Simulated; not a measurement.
# LiAu2Si2, PBE: a self-consistent calculation at fixed positions

Program: an electronic-structure code (development build), plane waves with its own PAW datasets. The cell is a known structure type with other elements put in, then strained and with its atoms displaced. It was generated, and needn't be a real material.

## Input

Lengths are in Å, energies in eV and positions fractional. Keys for the starting density, mixing and convergence are left out.

```yaml
crystal:
  lattice:
    - [-0.049742, 4.041169, -0.034971]
    - [4.012925, -0.049742, 0.011912]
    - [1.967776, 2.03627, -4.707115]
  atoms:
    - { symbol: Li, position: [0.062033, 0.977043, 0.986042] }
    - { symbol: Au, position: [0.733329, 0.323956, 0.470904] }
    - { symbol: Au, position: [0.231501, 0.731848, 0.522058] }
    - { symbol: Si, position: [0.38304, 0.325072, 0.268335] }
    - { symbol: Si, position: [0.571263, 0.622379, 0.749999] }
kpoints:
  mp_grid: { grid: [5, 5, 4], shift: [0.0, 0.0, 0.5] }
magnetization:
  spin_polarized: false
scf:
  occupations: { method: fermi_dirac }
  lower_state_search: "off"
hamiltonian:
  pseudopotentials: { kind: paw }
  xc: pbe
basis:
  ecutwfc: 420
```

## Result

- Free energy: -27772.4679 eV per cell, -5554.4936 eV per atom (its zero depends on the PAW datasets)
- Energy extrapolated to zero smearing: -27772.4383 eV per cell
- Valence electrons: 49
- k-points at the start of the run: 50
- Spin: not polarised

Electrons near each atom are the smooth valence density's integral over a sphere (radii in Å: Li 1.40, Au 1.40, Si 1.40). The spheres may overlap, only waves up to 11 Å⁻¹ are summed, and the values aren't ionic charges.

| Atom | Electrons |
|---|---|
| Li 1 | 2.65 |
| Au 2 | 18.58 |
| Au 3 | 18.57 |
| Si 4 | 4.48 |
| Si 5 | 4.38 |

Long-wave Fourier components of the smooth valence density, as its integral over the cell times exp(-iG·r), in electrons:

| h k l | d, Å | Re | Im |
|---|---|---|---|
| 0 0 1 | 4.695 | -28.2 | -0.46 |
| 1 0 1 | 3.734 | 4.39 | -0.22 |
| 0 1 0 | 3.697 | -7.70 | 1.33 |
| 1 0 0 | 3.688 | -0.83 | -1.20 |
| 0 1 1 | 3.682 | 2.76 | -0.33 |
| 1 -1 0 | 2.882 | -17.4 | -7.13 |
| 1 1 1 | 2.812 | -18.4 | 1.14 |
| 1 0 2 | 2.495 | -3.43 | -1.26 |
| 0 1 -1 | 2.474 | 10.6 | -1.33 |
| 1 -1 1 | 2.474 | 17.4 | 4.57 |
| 0 1 2 | 2.461 | 2.84 | 0.50 |
| 1 0 -1 | 2.454 | -1.07 | -0.93 |
| 1 -1 -1 | 2.439 | 19.5 | 3.95 |
| 1 1 2 | 2.421 | 20.0 | -0.58 |

This state isn't known to be the ground state.
